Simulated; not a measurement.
# Cr4P4, PBE: a self-consistent calculation at fixed positions

Program: an electronic-structure code (development build), plane waves with its own PAW datasets. The cell is disordered. It was generated, and needn't be a real material.

## Input

Lengths are in Å, energies in eV and positions fractional. Keys for the starting density, mixing and convergence are left out.

```yaml
crystal:
  lattice:
    - [4.577377, -0.211968, 0.57938]
    - [-0.323718, 4.390829, 0.226804]
    - [0.009544, 0.204918, 5.003904]
  atoms:
    - { symbol: Cr, position: [0.960228, 0.834484, 0.424996] }
    - { symbol: Cr, position: [0.335104, 0.035731, 0.987231] }
    - { symbol: Cr, position: [0.753416, 0.715565, 0.998082] }
    - { symbol: Cr, position: [0.045733, 0.36667, 0.715634] }
    - { symbol: P, position: [0.475103, 0.742266, 0.638923] }
    - { symbol: P, position: [0.256753, 0.515309, 0.099962] }
    - { symbol: P, position: [0.390394, 0.161081, 0.42434] }
    - { symbol: P, position: [0.842032, 0.326045, 0.314643] }
kpoints:
  mp_grid: { grid: [4, 4, 4], shift: [0.0, 0.0, 0.5] }
magnetization:
  spin_polarized: false
scf:
  occupations: { method: fermi_dirac }
  lower_state_search: "off"
hamiltonian:
  pseudopotentials: { kind: paw }
  xc: pbe
basis:
  ecutwfc: 420
```

## Result

- Free energy: -16531.1656 eV per cell, -2066.3957 eV per atom (its zero depends on the PAW datasets)
- Energy extrapolated to zero smearing: -16531.0340 eV per cell
- Valence electrons: 76
- k-points at the start of the run: 32
- Spin: not polarised

Electrons near each atom are the smooth valence density's integral over a sphere (radii in Å: Cr 1.40, P 1.39). The spheres may overlap, only waves up to 11 Å⁻¹ are summed, and the values aren't ionic charges.

| Atom | Electrons |
|---|---|
| Cr 1 | 14.02 |
| Cr 2 | 13.99 |
| Cr 3 | 13.80 |
| Cr 4 | 13.88 |
| P 5 | 5.20 |
| P 6 | 5.52 |
| P 7 | 5.51 |
| P 8 | 5.50 |

Long-wave Fourier components of the smooth valence density, as the integral over the cell of the density times exp(-iG·r), in electrons:

| h k l | d, Å | Re | Im |
|---|---|---|---|
| 0 0 1 | 4.940 | 6.76 | 3.23 |
| 1 0 0 | 4.546 | 12.7 | -1.83 |
| 0 1 0 | 4.355 | 3.86 | 8.03 |
| 1 0 1 | 3.600 | -8.98 | 1.25 |
| 0 1 1 | 3.457 | 9.28 | -3.92 |
| 1 -1 0 | 3.362 | 7.31 | -7.67 |
| 1 0 -1 | 3.138 | -17.4 | -3.87 |
| 0 1 -1 | 3.105 | -4.85 | 8.93 |
| 1 1 0 | 2.965 | -21.2 | -5.51 |
| 1 -1 1 | 2.804 | -9.29 | -10.7 |
| 1 -1 -1 | 2.756 | 12.4 | 0.33 |
| 1 1 1 | 2.747 | -4.55 | -21.6 |
| 0 0 2 | 2.470 | 13.5 | 4.15 |
| 1 1 -1 | 2.377 | -21.4 | -3.66 |

This state isn't known to be the ground state. Spin polarisation was switched off, and a magnetic state may lie much lower.
